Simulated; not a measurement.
# Y6Ga6Mg6, LDA: a self-consistent calculation at fixed positions

Program: an electronic-structure code (development build), plane waves with its own PAW datasets. The cell is disordered. It was generated, and needn't be a real material.

## Input

Lengths are in Å, energies in eV and positions fractional. Keys for the starting density, mixing and convergence are left out.

```yaml
crystal:
  lattice:
    - [7.660715, 0.626646, -0.451289]
    - [0.193014, 7.453158, 0.574384]
    - [1.545352, 1.755937, 8.149936]
  atoms:
    - { symbol: "Y", position: [0.804202, 0.822206, 0.219806] }
    - { symbol: "Y", position: [0.756373, 0.23668, 0.805714] }
    - { symbol: "Y", position: [0.222131, 0.273638, 0.889272] }
    - { symbol: "Y", position: [0.525934, 0.21862, 0.188072] }
    - { symbol: "Y", position: [0.491005, 0.640221, 0.786164] }
    - { symbol: "Y", position: [0.040947, 0.517865, 0.511957] }
    - { symbol: Ga, position: [0.475453, 0.030355, 0.555293] }
    - { symbol: Ga, position: [0.764845, 0.199493, 0.459745] }
    - { symbol: Ga, position: [0.152429, 0.183809, 0.380592] }
    - { symbol: Ga, position: [0.844698, 0.607146, 0.96347] }
    - { symbol: Ga, position: [0.927423, 0.285492, 0.162026] }
    - { symbol: Ga, position: [0.209931, 0.843216, 0.557304] }
    - { symbol: Mg, position: [0.492948, 0.930058, 0.989917] }
    - { symbol: Mg, position: [0.192901, 0.907011, 0.227855] }
    - { symbol: Mg, position: [0.15534, 0.550009, 0.135456] }
    - { symbol: Mg, position: [0.462965, 0.608533, 0.263612] }
    - { symbol: Mg, position: [0.083241, 0.89117, 0.89657] }
    - { symbol: Mg, position: [0.850617, 0.858794, 0.661388] }
kpoints:
  mp_grid: { grid: [3, 3, 3], shift: [0.5, 0.0, 0.5] }
magnetization:
  spin_polarized: false
scf:
  occupations: { method: cold, width: 0.1054 }
  lower_state_search: "off"
hamiltonian:
  pseudopotentials: { kind: paw }
  xc: lda
basis:
  ecutwfc: 420
```

## Result

- Free energy: -56124.0581 eV per cell, -3118.0032 eV per atom (its zero depends on the PAW datasets)
- Energy extrapolated to zero smearing: -56124.0598 eV per cell
- Valence electrons: 204
- k-points at the start of the run: 14
- Spin: not polarised

Electrons near each atom are the smooth valence density's integral over a sphere (radii in Å: Y 1.40, Ga 1.40, Mg 1.40). The spheres may overlap, only waves up to 11 Å⁻¹ are summed, and the values aren't ionic charges.

| Atom | Electrons |
|---|---|
| Y 1 | 8.86 |
| Y 2 | 8.83 |
| Y 3 | 8.84 |
| Y 4 | 8.91 |
| Y 5 | 8.83 |
| Y 6 | 8.85 |
| Ga 7 | 11.95 |
| Ga 8 | 12.03 |
| Ga 9 | 12.05 |
| Ga 10 | 11.99 |
| Ga 11 | 12.10 |
| Ga 12 | 12.07 |
| Mg 13 | 9.04 |
| Mg 14 | 9.07 |
| Mg 15 | 9.06 |
| Mg 16 | 8.91 |
| Mg 17 | 8.97 |
| Mg 18 | 8.98 |

Long-wave Fourier components of the smooth valence density, as its integral over the cell times exp(-iG·r), in electrons:

| h k l | d, Å | Re | Im |
|---|---|---|---|
| 0 0 1 | 8.070 | 1.95 | -15.0 |
| 1 0 0 | 7.606 | 16.1 | -4.46 |
| 0 1 0 | 7.152 | 18.2 | 0.54 |
| 0 1 1 | 6.276 | -33.7 | 14.3 |
| 1 0 1 | 5.894 | -7.63 | 0.83 |
| 1 1 0 | 5.389 | -0.73 | -8.42 |
| 1 1 1 | 5.240 | -16.5 | -3.99 |
| 1 0 -1 | 5.235 | 10.2 | 13.0 |
| 1 -1 0 | 5.049 | -21.8 | -3.99 |
| 0 1 -1 | 4.745 | -4.90 | 2.25 |
| 1 -1 -1 | 4.521 | 3.98 | -4.20 |
| 1 -1 1 | 4.074 | 20.7 | -0.53 |
| 0 0 2 | 4.035 | 5.83 | -4.32 |
| 0 1 2 | 4.018 | 25.5 | -5.32 |

This state isn't known to be the ground state.
